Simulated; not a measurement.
# BaCoO6C2, a composed functional: a self-consistent calculation at fixed positions

Program: an electronic-structure code (development build), plane waves with its own PAW datasets. The cell is a known structure type with other elements put in, at an estimated volume. It was generated, and needn't be a real material.

## Input

Lengths are in Å, energies in eV and positions fractional. Keys for the starting density, mixing and convergence are left out.

```yaml
crystal:
  lattice:
    - [4.98104478, 0.0, 0.0]
    - [-2.49052289, 4.31371193, 0.0]
    - [-2.49052289, 1.43790431, 5.54154367]
  atoms:
    - { symbol: Ba, position: [0.5, 0.5, 0.5] }
    - { symbol: Co, position: [0.0, 0.0, 0.0] }
    - { symbol: O, position: [0.11133, 0.44962, 0.77304] }
    - { symbol: O, position: [0.55038, 0.88867, 0.77304] }
    - { symbol: O, position: [0.11133, 0.88867, 0.77304] }
    - { symbol: O, position: [0.44962, 0.11133, 0.22696] }
    - { symbol: O, position: [0.88867, 0.55038, 0.22696] }
    - { symbol: O, position: [0.88867, 0.11133, 0.22696] }
    - { symbol: C, position: [0.26074, 0.73926, 0.78222] }
    - { symbol: C, position: [0.73926, 0.26074, 0.21778] }
kpoints:
  mp_grid: { grid: [4, 4, 3], shift: [0.0, 0.0, 0.0] }
magnetization:
  spin_polarized: false
scf:
  occupations: { method: fermi_dirac, width: 0.1142 }
  lower_state_search: "off"
hamiltonian:
  pseudopotentials: { kind: paw }
  xc: { exchange: { pbe: 0.44, b88: 0.56 }, correlation: pbe }
basis:
  ecutwfc: 420
```

## Result

- Free energy: -15005.1725 eV per cell, -1500.5172 eV per atom (its zero depends on the PAW datasets)
- Energy extrapolated to zero smearing: -15005.0911 eV per cell
- Valence electrons: 71
- k-points at the start of the run: 17
- Spin: not polarised

Electrons near each atom are the smooth valence density's integral over a sphere (radii in Å: Ba 1.40, Co 1.39, O 0.95, C 1.06). The spheres may overlap, only waves up to 11 Å⁻¹ are summed, and the values aren't ionic charges.

| Atom | Electrons |
|---|---|
| Ba 1 | 7.33 |
| Co 2 | 16.70 |
| O 3 | 6.01 |
| O 4 | 6.01 |
| O 5 | 6.01 |
| O 6 | 6.01 |
| O 7 | 6.01 |
| O 8 | 6.01 |
| C 9 | 6.26 |
| C 10 | 6.26 |

Long-wave Fourier components of the smooth valence density, as its integral over the cell times exp(-iG·r), in electrons:

| h k l | d, Å | Re | Im |
|---|---|---|---|
| 0 0 1 | 5.542 | 14.4 | 0.00 |
| 0 1 0 | 4.175 | 14.5 | 0.00 |
| 1 -1 -1 | 4.175 | 14.5 | 0.00 |
| 1 0 0 | 4.175 | 14.5 | 0.00 |
| 1 -1 0 | 3.829 | 4.88 | 0.00 |
| 0 1 1 | 3.829 | 4.88 | 0.00 |
| 1 0 -1 | 3.829 | 4.88 | 0.00 |
| 0 1 -1 | 2.993 | 29.2 | 0.00 |
| 1 0 1 | 2.993 | 29.2 | 0.00 |
| 1 -1 -2 | 2.993 | 29.2 | 0.00 |
| 0 0 2 | 2.771 | -13.0 | 0.00 |
| 1 -1 1 | 2.633 | 1.08 | 0.00 |
| 0 1 2 | 2.633 | 1.08 | 0.00 |
| 1 0 -2 | 2.633 | 1.08 | 0.00 |

This state isn't known to be the ground state.
